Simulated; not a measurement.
# B6SiBi2O2I2, r2SCAN: a self-consistent calculation at fixed positions

Program: an electronic-structure code (development build), plane waves with its own PAW datasets. The cell is a stack of two films. It was generated, and needn't be a real material.

## Input

Lengths are in Å, energies in eV and positions fractional. Keys for the starting density, mixing and convergence are left out.

```yaml
crystal:
  lattice:
    - [3.942872, -0.090629, 0.009452]
    - [0.090629, -4.011418, 0.063936]
    - [0.031791, -0.215033, 13.24309]
  atoms:
    - { symbol: B, position: [0.003466, 0.991113, 0.043038] }
    - { symbol: B, position: [0.729876, 0.330185, 0.053294] }
    - { symbol: B, position: [0.033312, 0.58725, 0.0259] }
    - { symbol: B, position: [0.357569, 0.315155, 0.039703] }
    - { symbol: B, position: [0.027063, 0.333891, 0.276599] }
    - { symbol: B, position: [0.041941, 0.317401, 0.134211] }
    - { symbol: Si, position: [0.514707, 0.822293, 0.195131] }
    - { symbol: Bi, position: [0.994868, 0.250799, 0.75073] }
    - { symbol: Bi, position: [0.478846, 0.763666, 0.575395] }
    - { symbol: O, position: [0.487619, 0.261507, 0.645122] }
    - { symbol: O, position: [0.958874, 0.768136, 0.661644] }
    - { symbol: I, position: [0.007628, 0.257782, 0.432976] }
    - { symbol: I, position: [0.495769, 0.759048, 0.865327] }
kpoints:
  mp_grid: { grid: [5, 5, 2], shift: [0.5, 0.5, 0.5] }
magnetization:
  spin_polarized: false
scf:
  occupations: { method: fermi_dirac, width: 0.0157 }
  lower_state_search: "off"
hamiltonian:
  pseudopotentials: { kind: paw }
  xc: r2scan
basis:
  ecutwfc: 500
```

## Result

- Free energy: -42582.6271 eV per cell, -3275.5867 eV per atom (its zero depends on the PAW datasets)
- Energy extrapolated to zero smearing: -42582.6248 eV per cell
- Valence electrons: 98
- k-points at the start of the run: 25
- Spin: not polarised

Electrons near each atom are the smooth valence density's integral over a sphere (radii in Å: B 1.15, Si 1.40, Bi 1.40, O 0.95, I 1.40). The spheres may overlap, only waves up to 11 Å⁻¹ are summed, and the values aren't ionic charges.

| Atom | Electrons |
|---|---|
| B 1 | 3.12 |
| B 2 | 3.82 |
| B 3 | 3.51 |
| B 4 | 3.50 |
| B 5 | 2.53 |
| B 6 | 3.29 |
| Si 7 | 2.60 |
| Bi 8 | 12.64 |
| Bi 9 | 12.79 |
| O 10 | 5.72 |
| O 11 | 5.71 |
| I 12 | 15.24 |
| I 13 | 15.16 |

Long-wave Fourier components of the smooth valence density, as its integral over the cell times exp(-iG·r), in electrons:

| h k l | d, Å | Re | Im |
|---|---|---|---|
| 0 0 1 | 13.238 | -9.65 | 24.8 |
| 0 0 2 | 6.619 | 2.80 | -3.32 |
| 0 0 3 | 4.413 | -2.84 | -6.64 |
| 0 1 0 | 4.007 | -1.36 | -4.13 |
| 1 0 0 | 3.940 | 3.94 | -1.60 |
| 0 1 1 | 3.869 | -12.6 | 10.5 |
| 0 1 -1 | 3.801 | 9.67 | 5.78 |
| 1 0 1 | 3.780 | -8.07 | -9.56 |
| 1 0 -1 | 3.772 | -6.42 | 11.1 |
| 0 1 2 | 3.477 | 1.44 | 3.26 |
| 1 0 2 | 3.391 | -4.32 | 2.20 |
| 0 1 -2 | 3.380 | -3.33 | 3.13 |
| 1 0 -2 | 3.380 | -5.33 | -5.58 |
| 0 0 4 | 3.309 | -9.46 | 1.10 |

This state isn't known to be the ground state.
